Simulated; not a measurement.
# Ce2SiF6, a composed functional: a self-consistent calculation at fixed positions

Program: an electronic-structure code (development build), plane waves with its own PAW datasets. The cell is a known structure type with other elements put in, at an estimated volume. It was generated, and needn't be a real material.

## Input

Lengths are in Å, energies in eV and positions fractional. Keys for the starting density, mixing and convergence are left out.

```yaml
crystal:
  lattice:
    - [0.0, 3.94330677, 3.94330677]
    - [3.94330677, 0.0, 3.94330677]
    - [3.94330677, 3.94330677, 0.0]
  atoms:
    - { symbol: Ce, position: [0.25, 0.25, 0.25] }
    - { symbol: Ce, position: [0.75, 0.75, 0.75] }
    - { symbol: Si, position: [0.0, 0.0, 0.0] }
    - { symbol: F, position: [0.794, 0.206, 0.206] }
    - { symbol: F, position: [0.206, 0.794, 0.206] }
    - { symbol: F, position: [0.206, 0.794, 0.794] }
    - { symbol: F, position: [0.794, 0.206, 0.794] }
    - { symbol: F, position: [0.206, 0.206, 0.794] }
    - { symbol: F, position: [0.794, 0.794, 0.206] }
kpoints:
  mp_grid: { grid: [4, 4, 4], shift: [0.0, 0.0, 0.0] }
magnetization:
  spin_polarized: false
scf:
  occupations: { method: fermi_dirac }
  lower_state_search: standard
hamiltonian:
  pseudopotentials: { kind: paw }
  xc: { exchange: r2scan, correlation: pbe }
basis:
  ecutwfc: 500
```

## Result

- Free energy: -18679.9355 eV per cell, -2075.5484 eV per atom (its zero depends on the PAW datasets)
- Energy extrapolated to zero smearing: -18679.6571 eV per cell
- Valence electrons: 70
- k-points at the start of the run: 8
- Spin: not polarised

Electrons near each atom are the smooth valence density's integral over a sphere (radii in Å: Ce 1.40, Si 1.40, F 0.96). The spheres may overlap, only waves up to 11 Å⁻¹ are summed, and the values aren't ionic charges.

| Atom | Electrons |
|---|---|
| Ce 1 | 9.51 |
| Ce 2 | 9.51 |
| Si 3 | 10.09 |
| F 4 | 6.91 |
| F 5 | 6.91 |
| F 6 | 6.91 |
| F 7 | 6.91 |
| F 8 | 6.91 |
| F 9 | 6.91 |

Long-wave Fourier components of the smooth valence density, as its integral over the cell times exp(-iG·r), in electrons:

| h k l | d, Å | Re | Im |
|---|---|---|---|
| 0 0 1 | 4.553 | 12.3 | 0.00 |
| 0 1 0 | 4.553 | 12.3 | 0.00 |
| 1 0 0 | 4.553 | 12.3 | 0.00 |
| 1 1 1 | 4.553 | 12.3 | 0.00 |
| 0 1 1 | 3.943 | 1.97 | 0.00 |
| 1 0 1 | 3.943 | 1.97 | 0.00 |
| 1 1 0 | 3.943 | 1.97 | 0.00 |
| 0 1 -1 | 2.788 | 1.48 | 0.00 |
| 1 0 -1 | 2.788 | 1.48 | 0.00 |
| 1 1 2 | 2.788 | 1.48 | 0.00 |
| 1 2 1 | 2.788 | 1.48 | 0.00 |
| 1 -1 0 | 2.788 | 1.48 | 0.00 |
| 2 1 1 | 2.788 | 1.48 | 0.00 |
| 0 1 2 | 2.378 | -1.47 | 0.00 |

This state isn't known to be the ground state.
